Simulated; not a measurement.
# SnAg2Li, PBE +U: a self-consistent calculation at fixed positions

Program: an electronic-structure code (development build), plane waves with its own PAW datasets. The cell is a known structure type with other elements put in, then strained and with its atoms displaced. It was generated, and needn't be a real material.

## Input

Lengths are in Å, energies in eV and positions fractional. Keys for the starting density, mixing and convergence are left out.

```yaml
crystal:
  lattice:
    - [0.027522, 3.251868, 3.369508]
    - [3.148696, 0.010799, 3.386231]
    - [3.185348, 3.305244, -0.025854]
  atoms:
    - { symbol: Sn, position: [0.942365, 0.01234, 0.060763] }
    - { symbol: Ag, position: [0.222286, 0.25185, 0.298866] }
    - { symbol: Ag, position: [0.772363, 0.688035, 0.770201] }
    - { symbol: Li, position: [0.439841, 0.546632, 0.473516] }
kpoints:
  mp_grid: { grid: [5, 5, 5], shift: [0.5, 0.5, 0.5] }
magnetization:
  spin_polarized: false
scf:
  occupations: { method: fermi_dirac }
  lower_state_search: "off"
hamiltonian:
  pseudopotentials: { kind: paw }
  xc: pbe
  hubbard:
    projectors: all-electron-ortho-atomic
    sites: [{ species: Ag, l: d, u_eff: 4.57 }]
basis:
  ecutwfc: 420
```

## Result

- Free energy: -21409.8193 eV per cell, -5352.4548 eV per atom (its zero depends on the PAW datasets)
- Energy extrapolated to zero smearing: -21409.8041 eV per cell
- Valence electrons: 55
- k-points at the start of the run: 63
- Spin: not polarised

Electrons near each atom are the smooth valence density's integral over a sphere (radii in Å: Sn 1.40, Ag 1.40, Li 1.40). The spheres may overlap, only waves up to 11 Å⁻¹ are summed, and the values aren't ionic charges.

| Atom | Electrons |
|---|---|
| Sn 1 | 12.38 |
| Ag 2 | 18.19 |
| Ag 3 | 18.21 |
| Li 4 | 2.84 |

Eigenvalues of the Hubbard occupation matrices (for one spin):

- Ag 2 4d: 0.98 0.98 0.99 0.99 0.99
- Ag 3 4d: 0.98 0.98 0.99 0.99 0.99

Long-wave Fourier components of the smooth valence density, as the integral over the cell of the density times exp(-iG·r), in electrons:

| h k l | d, Å | Re | Im |
|---|---|---|---|
| 0 0 1 | 3.819 | 4.40 | -3.44 |
| 1 1 1 | 3.780 | 11.5 | -1.52 |
| 0 1 0 | 3.759 | 1.94 | -1.22 |
| 1 0 0 | 3.736 | 11.6 | 2.69 |
| 1 1 0 | 3.391 | -16.2 | -2.90 |
| 1 0 1 | 3.272 | -15.8 | 6.21 |
| 0 1 1 | 3.153 | -15.6 | -3.32 |
| 0 1 -1 | 2.370 | 26.2 | 9.24 |
| 2 1 1 | 2.340 | 27.6 | 2.69 |
| 1 0 -1 | 2.312 | 25.0 | 9.03 |
| 1 2 1 | 2.306 | 26.2 | 2.19 |
| 1 1 2 | 2.293 | 25.7 | -6.56 |
| 1 -1 0 | 2.248 | 24.5 | 0.42 |
| 1 1 -1 | 2.036 | 3.42 | 3.75 |

This state isn't known to be the ground state.
